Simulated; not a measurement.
# PBF4, r2SCAN: a self-consistent calculation at fixed positions

Program: an electronic-structure code (development build), plane waves with its own PAW datasets. The cell is a known structure type with other elements put in, at an estimated volume. It was generated, and needn't be a real material.

## Input

Lengths are in Å, energies in eV and positions fractional. Keys for the starting density, mixing and convergence are left out.

```yaml
crystal:
  lattice:
    - [0.0, 4.579805, 0.0]
    - [4.579805, 0.0, 0.0]
    - [2.289902, 2.289902, -3.509915]
  atoms:
    - { symbol: P, position: [0.0, 0.0, 0.0] }
    - { symbol: B, position: [0.75, 0.25, 0.5] }
    - { symbol: F, position: [0.391, 0.269, 0.738] }
    - { symbol: F, position: [0.731, 0.129, 0.262] }
    - { symbol: F, position: [0.871, 0.993, 0.738] }
    - { symbol: F, position: [0.007, 0.609, 0.262] }
kpoints:
  mp_grid: { grid: [5, 5, 5], shift: [0.0, 0.0, 0.0] }
magnetization:
  spin_polarized: false
scf:
  occupations: { method: fermi_dirac, width: 0.15 }
  lower_state_search: "off"
hamiltonian:
  pseudopotentials: { kind: paw }
  xc: r2scan
basis:
  ecutwfc: 500
```

## Result

- Free energy: -4140.8755 eV per cell, -690.1459 eV per atom (its zero depends on the PAW datasets)
- Energy extrapolated to zero smearing: -4140.7412 eV per cell
- Valence electrons: 36
- k-points at the start of the run: 21
- Spin: not polarised

Electrons near each atom are the smooth valence density's integral over a sphere (radii in Å: P 1.39, B 1.15, F 0.96). The spheres may overlap, only waves up to 11 Å⁻¹ are summed, and the values aren't ionic charges.

| Atom | Electrons |
|---|---|
| P 1 | 8.42 |
| B 2 | 4.24 |
| F 3 | 6.94 |
| F 4 | 6.94 |
| F 5 | 6.94 |
| F 6 | 6.94 |

Long-wave Fourier components of the smooth valence density, as its integral over the cell times exp(-iG·r), in electrons:

| h k l | d, Å | Re | Im |
|---|---|---|---|
| 0 1 0 | 3.836 | 7.20 | -7.63 |
| 0 1 1 | 3.836 | 7.20 | 7.63 |
| 1 0 0 | 3.836 | 7.20 | 7.63 |
| 1 0 1 | 3.836 | 7.20 | -7.63 |
| 0 0 1 | 3.510 | -0.92 | 0.00 |
| 1 1 1 | 3.238 | -0.23 | 0.00 |
| 1 -1 0 | 3.238 | -0.23 | 0.00 |
| 1 1 0 | 2.380 | 1.65 | 14.0 |
| 1 -1 1 | 2.380 | 1.65 | 14.0 |
| 1 -1 -1 | 2.380 | 1.65 | -14.0 |
| 1 1 2 | 2.380 | 1.65 | -14.0 |
| 0 2 1 | 2.290 | -9.07 | 0.00 |
| 2 0 1 | 2.290 | -9.07 | 0.00 |
| 0 1 -1 | 2.084 | -3.32 | -3.18 |

This state isn't known to be the ground state.
